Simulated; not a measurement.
# SnLuPd2, a composed functional: a self-consistent calculation at fixed positions

Program: an electronic-structure code (development build), plane waves with its own PAW datasets. The cell is a known structure type with other elements put in, at an estimated volume. It was generated, and needn't be a real material.

## Input

Lengths are in Å, energies in eV and positions fractional. Keys for the starting density, mixing and convergence are left out.

```yaml
crystal:
  lattice:
    - [0.0, 3.34687469, 3.34687469]
    - [3.34687469, 0.0, 3.34687469]
    - [3.34687469, 3.34687469, 0.0]
  atoms:
    - { symbol: Sn, position: [0.0, 0.0, 0.0] }
    - { symbol: Lu, position: [0.5, 0.5, 0.5] }
    - { symbol: Pd, position: [0.25, 0.25, 0.25] }
    - { symbol: Pd, position: [0.75, 0.75, 0.75] }
kpoints:
  mp_grid: { grid: [5, 5, 5], shift: [0.0, 0.0, 0.0] }
magnetization:
  spin_polarized: false
scf:
  occupations: { method: fermi_dirac }
  lower_state_search: "off"
hamiltonian:
  pseudopotentials: { kind: paw }
  xc:
    exchange: { pbe: { weight: 1.0, kappa: 1.008, mu: 0.2609 } }
    correlation: pbe
basis:
  ecutwfc: 420
```

## Result

- Free energy: -34876.6566 eV per cell, -8719.1642 eV per atom (its zero depends on the PAW datasets)
- Energy extrapolated to zero smearing: -34876.6260 eV per cell
- Valence electrons: 75
- k-points at the start of the run: 10
- Spin: not polarised

Electrons near each atom are the smooth valence density's integral over a sphere (radii in Å: Sn 1.40, Lu 1.40, Pd 1.40). The spheres may overlap, only waves up to 11 Å⁻¹ are summed, and the values aren't ionic charges.

| Atom | Electrons |
|---|---|
| Sn 1 | 12.31 |
| Lu 2 | 22.94 |
| Pd 3 | 17.36 |
| Pd 4 | 17.36 |

Long-wave Fourier components of the smooth valence density, as its integral over the cell times exp(-iG·r), in electrons:

| h k l | d, Å | Re | Im |
|---|---|---|---|
| 0 1 0 | 3.865 | -9.65 | 0.00 |
| 1 0 0 | 3.865 | -9.65 | 0.00 |
| 0 0 1 | 3.865 | -9.65 | 0.00 |
| 1 1 1 | 3.865 | -9.65 | 0.00 |
| 0 1 1 | 3.347 | 1.82 | 0.00 |
| 1 0 1 | 3.347 | 1.82 | 0.00 |
| 1 1 0 | 3.347 | 1.82 | 0.00 |
| 0 1 -1 | 2.367 | 39.5 | 0.00 |
| 1 0 -1 | 2.367 | 39.5 | 0.00 |
| 1 -1 0 | 2.367 | 39.5 | 0.00 |
| 1 1 2 | 2.367 | 39.5 | 0.00 |
| 1 2 1 | 2.367 | 39.5 | 0.00 |
| 2 1 1 | 2.367 | 39.5 | 0.00 |
| 1 1 -1 | 2.018 | -7.39 | 0.00 |

This state isn't known to be the ground state.
